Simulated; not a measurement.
# NYb, PBE: a self-consistent calculation at fixed positions

Program: an electronic-structure code (development build), plane waves with its own PAW datasets. The system is an isolated atom, molecule or cluster in a periodic box.

## Input

Lengths are in Å, energies in eV and positions fractional. Keys for the starting density, mixing and convergence are left out.

```yaml
crystal:
  lattice:
    - [8.650387, 0.0, 0.0]
    - [0.0, 9.605157, 0.0]
    - [0.0, 0.0, 9.139946]
  atoms:
    - { symbol: "N", position: [0.079965, 0.613778, 0.56396] }
    - { symbol: Yb, position: [0.427985, 0.551888, 0.556003] }
kpoints:
  mp_grid: { grid: [1, 1, 1], shift: [0.0, 0.0, 0.0] }
magnetization:
  spin_polarized: false
scf:
  occupations: { method: fermi_dirac }
  lower_state_search: "off"
hamiltonian:
  pseudopotentials: { kind: paw }
  xc: pbe
basis:
  ecutwfc: 420
```

## Result

- Free energy: -14171.4881 eV per cell, -7085.7440 eV per atom (its zero depends on the PAW datasets)
- Energy extrapolated to zero smearing: -14171.2806 eV per cell
- Valence electrons: 29
- k-points at the start of the run: 1
- Spin: not polarised

Electrons near each atom are the smooth valence density's integral over a sphere (radii in Å: N 1.02, Yb 1.40). The spheres may overlap, only waves up to 11 Å⁻¹ are summed, and the values aren't ionic charges.

| Atom | Electrons |
|---|---|
| N 1 | 4.16 |
| Yb 2 | 21.88 |

Long-wave Fourier components of the smooth valence density, as its integral over the cell times exp(-iG·r), in electrons:

| h k l | d, Å | Re | Im |
|---|---|---|---|
| 0 1 0 | 9.605 | -25.2 | 10.6 |
| 0 0 1 | 9.140 | -25.7 | 9.72 |
| 1 0 0 | 8.650 | -15.4 | -12.2 |
| 0 1 1 | 6.621 | 18.9 | -17.8 |
| 0 1 -1 | 6.621 | 26.1 | -0.94 |
| 1 1 0 | 6.428 | 19.5 | 7.29 |
| 1 -1 0 | 6.428 | 10.4 | 14.0 |
| 1 0 1 | 6.283 | 18.2 | 5.98 |
| 1 0 -1 | 6.283 | 9.89 | 15.8 |
| 1 1 1 | 5.258 | -20.2 | -0.01 |
| 1 1 -1 | 5.258 | -15.1 | -12.8 |
| 1 -1 1 | 5.258 | -14.1 | -9.37 |
| 1 -1 -1 | 5.258 | -4.94 | -15.9 |
| 0 2 0 | 4.803 | 16.6 | -16.5 |

This state isn't known to be the ground state.
